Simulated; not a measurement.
# PbC, PBEsol: a self-consistent calculation at fixed positions

Program: an electronic-structure code (development build), plane waves with its own PAW datasets. The cell is a known structure type with other elements put in, at an estimated volume. It was generated, and needn't be a real material.

## Input

Lengths are in Å, energies in eV and positions fractional. Keys for the starting density, mixing and convergence are left out.

```yaml
crystal:
  lattice:
    - [4.093785, 0.0, 0.0]
    - [0.0, 4.093785, 0.0]
    - [0.0, 0.0, 4.093785]
  atoms:
    - { symbol: Pb, position: [0.0, 0.0, 0.0] }
    - { symbol: C, position: [0.5, 0.5, 0.5] }
kpoints:
  mp_grid: { grid: [5, 5, 5], shift: [0.5, 0.5, 0.5] }
magnetization:
  spin_polarized: false
scf:
  occupations: { method: fermi_dirac, width: 0.0702 }
  lower_state_search: "off"
hamiltonian:
  pseudopotentials: { kind: paw }
  xc: pbesol
basis:
  ecutwfc: 420
```

## Result

- Free energy: -11994.4835 eV per cell, -5997.2417 eV per atom (its zero depends on the PAW datasets)
- Energy extrapolated to zero smearing: -11994.4663 eV per cell
- Valence electrons: 18
- k-points at the start of the run: 10
- Spin: not polarised

Electrons near each atom are the smooth valence density's integral over a sphere (radii in Å: Pb 1.40, C 1.06). The spheres may overlap, only waves up to 11 Å⁻¹ are summed, and the values aren't ionic charges.

| Atom | Electrons |
|---|---|
| Pb 1 | 11.71 |
| C 2 | 2.91 |

Long-wave Fourier components of the smooth valence density, as its integral over the cell times exp(-iG·r), in electrons:

| h k l | d, Å | Re | Im |
|---|---|---|---|
| 0 0 1 | 4.094 | 6.62 | 0.00 |
| 0 1 0 | 4.094 | 6.62 | 0.00 |
| 1 0 0 | 4.094 | 6.62 | 0.00 |
| 0 1 1 | 2.895 | 9.15 | 0.00 |
| 0 1 -1 | 2.895 | 9.15 | 0.00 |
| 1 0 1 | 2.895 | 9.15 | 0.00 |
| 1 0 -1 | 2.895 | 9.15 | 0.00 |
| 1 1 0 | 2.895 | 9.15 | 0.00 |
| 1 -1 0 | 2.895 | 9.15 | 0.00 |
| 1 1 1 | 2.364 | 4.22 | 0.00 |
| 1 1 -1 | 2.364 | 4.22 | 0.00 |
| 1 -1 1 | 2.364 | 4.22 | 0.00 |
| 1 -1 -1 | 2.364 | 4.22 | 0.00 |
| 0 0 2 | 2.047 | 5.55 | 0.00 |

This state isn't known to be the ground state.
